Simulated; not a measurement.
# Gd2N2, PBEsol +U: a self-consistent calculation at fixed positions

Program: an electronic-structure code (development build), plane waves with its own PAW datasets. The cell is a known structure type with other elements put in, at an estimated volume. It was generated, and needn't be a real material.

## Input

Lengths are in Å, energies in eV and positions fractional. Keys for the starting density, mixing and convergence are left out.

```yaml
crystal:
  lattice:
    - [0.0, 2.539135, 2.539135]
    - [2.539135, 0.0, 2.539135]
    - [5.07827, 5.07827, 0.0]
  atoms:
    - { symbol: Gd, position: [0.0, 0.0, 0.0], spin: 7.0 }
    - { symbol: Gd, position: [0.0, 0.0, 0.5], spin: 7.0 }
    - { symbol: "N", position: [0.5, 0.5, 0.25], spin: 0.0 }
    - { symbol: "N", position: [0.5, 0.5, 0.75], spin: 0.0 }
kpoints:
  mp_grid: { grid: [6, 6, 3], shift: [0.0, 0.0, 0.5] }
magnetization:
  spin_polarized: true
scf:
  occupations: { method: gaussian, width: 0.0397 }
hamiltonian:
  pseudopotentials: { kind: paw }
  xc: pbesol
  hubbard:
    projectors: all-electron-ortho-atomic
    sites:
      - { species: Gd, l: f, u_eff: 5.36 }
      - { species: "N", l: p, u_eff: 0.0 }
    v: [{ species: [Gd, "N"], l: [f, p], v: 1.36, r_cut: 3.047 }]
basis:
  ecutwfc: 420
```

## Result

- Free energy: -19219.1513 eV per cell, -4804.7878 eV per atom (its zero depends on the PAW datasets)
- Energy extrapolated to zero smearing: -19219.1513 eV per cell
- Valence electrons: 46
- k-points at the start of the run: 56 (the crystal's symmetry wasn't imposed)
- Spin: collinear
- Total spin moment of the cell: about 14.0 μB

Electrons near each atom are the smooth valence density's integral over a sphere (radii in Å: Gd 1.40, N 1.02). The spheres may overlap, only waves up to 11 Å⁻¹ are summed, and the values aren't ionic charges. The spin moments are the program's own, from other spheres that don't overlap.

| Atom | Electrons | Spin moment, μB |
|---|---|---|
| Gd 1 | 15.75 | 6.93 |
| Gd 2 | 15.75 | 6.93 |
| N 3 | 4.72 | -0.13 |
| N 4 | 4.72 | -0.13 |

Long-wave Fourier components of the smooth valence density, as its integral over the cell times exp(-iG·r), in electrons:

| h k l | d, Å | Re | Im |
|---|---|---|---|
| 0 0 2 | 2.932 | 13.6 | 0.00 |
| 0 1 0 | 2.932 | 13.6 | 0.00 |
| 1 0 0 | 2.932 | 13.6 | 0.00 |
| 1 1 2 | 2.932 | 13.6 | 0.00 |
| 0 1 2 | 2.539 | 23.7 | 0.00 |
| 1 0 2 | 2.539 | 23.7 | 0.00 |
| 1 1 0 | 2.539 | 23.7 | 0.00 |
| 0 1 -2 | 1.795 | 13.9 | 0.00 |
| 1 0 -2 | 1.795 | 13.9 | 0.00 |
| 1 1 4 | 1.795 | 13.9 | 0.00 |
| 1 2 2 | 1.795 | 13.9 | 0.00 |
| 1 -1 0 | 1.795 | 13.9 | 0.00 |
| 2 1 2 | 1.795 | 13.9 | 0.00 |
| 0 1 4 | 1.531 | 5.58 | 0.00 |

This state isn't known to be the ground state.
